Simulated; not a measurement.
# CeSi2Cr2C, PBE: a self-consistent calculation at fixed positions

Program: an electronic-structure code (development build), plane waves with its own PAW datasets. The cell is strained, with displaced atoms. It was generated, and needn't be a real material.

## Input

Lengths are in Å, energies in eV and positions fractional. Keys for the starting density, mixing and convergence are left out.

```yaml
crystal:
  lattice:
    - [3.867116, -0.027152, -0.058658]
    - [-0.027152, 4.091651, 0.109752]
    - [-0.077261, 0.144558, 5.230452]
  atoms:
    - { symbol: Ce, position: [0.066745, 0.030948, 0.976046] }
    - { symbol: Si, position: [0.516784, 0.518104, 0.20157] }
    - { symbol: Si, position: [0.539532, 0.5159, 0.77213] }
    - { symbol: Cr, position: [0.942959, 0.439951, 0.554376] }
    - { symbol: Cr, position: [0.449032, 0.988782, 0.552544] }
    - { symbol: C, position: [0.970964, 0.030243, 0.495142] }
kpoints:
  mp_grid: { grid: [5, 5, 4], shift: [0.5, 0.5, 0.5] }
magnetization:
  spin_polarized: false
scf:
  occupations: { method: fermi_dirac }
  lower_state_search: "off"
hamiltonian:
  pseudopotentials: { kind: paw }
  xc: pbe
basis:
  ecutwfc: 420
```

## Result

- Free energy: -14853.2371 eV per cell, -2475.5395 eV per atom (its zero depends on the PAW datasets)
- Energy extrapolated to zero smearing: -14853.1433 eV per cell
- Valence electrons: 52
- k-points at the start of the run: 50
- Spin: not polarised

Electrons near each atom are the smooth valence density's integral over a sphere (radii in Å: Ce 1.40, Si 1.40, Cr 1.40, C 1.06). The spheres may overlap, only waves up to 11 Å⁻¹ are summed, and the values aren't ionic charges.

| Atom | Electrons |
|---|---|
| Ce 1 | 9.59 |
| Si 2 | 3.55 |
| Si 3 | 4.45 |
| Cr 4 | 14.58 |
| Cr 5 | 14.25 |
| C 6 | 4.11 |

Long-wave Fourier components of the smooth valence density, as its integral over the cell times exp(-iG·r), in electrons:

| h k l | d, Å | Re | Im |
|---|---|---|---|
| 0 0 1 | 5.223 | -16.6 | 9.36 |
| 0 1 0 | 4.087 | 6.44 | -4.84 |
| 1 0 0 | 3.866 | 5.00 | -1.08 |
| 0 1 1 | 3.307 | 2.54 | 3.13 |
| 1 0 -1 | 3.152 | 1.66 | -3.37 |
| 0 1 -1 | 3.137 | -0.01 | 1.66 |
| 1 0 1 | 3.064 | 1.49 | -2.04 |
| 1 -1 0 | 2.826 | -9.97 | -2.31 |
| 1 1 0 | 2.791 | -7.76 | -12.4 |
| 0 0 2 | 2.611 | 17.2 | -9.70 |
| 1 -1 -1 | 2.549 | 16.2 | 5.33 |
| 1 1 1 | 2.478 | 16.9 | 2.34 |
| 1 1 -1 | 2.446 | 10.1 | 10.4 |
| 1 -1 1 | 2.426 | 16.9 | -4.34 |

This state isn't known to be the ground state.
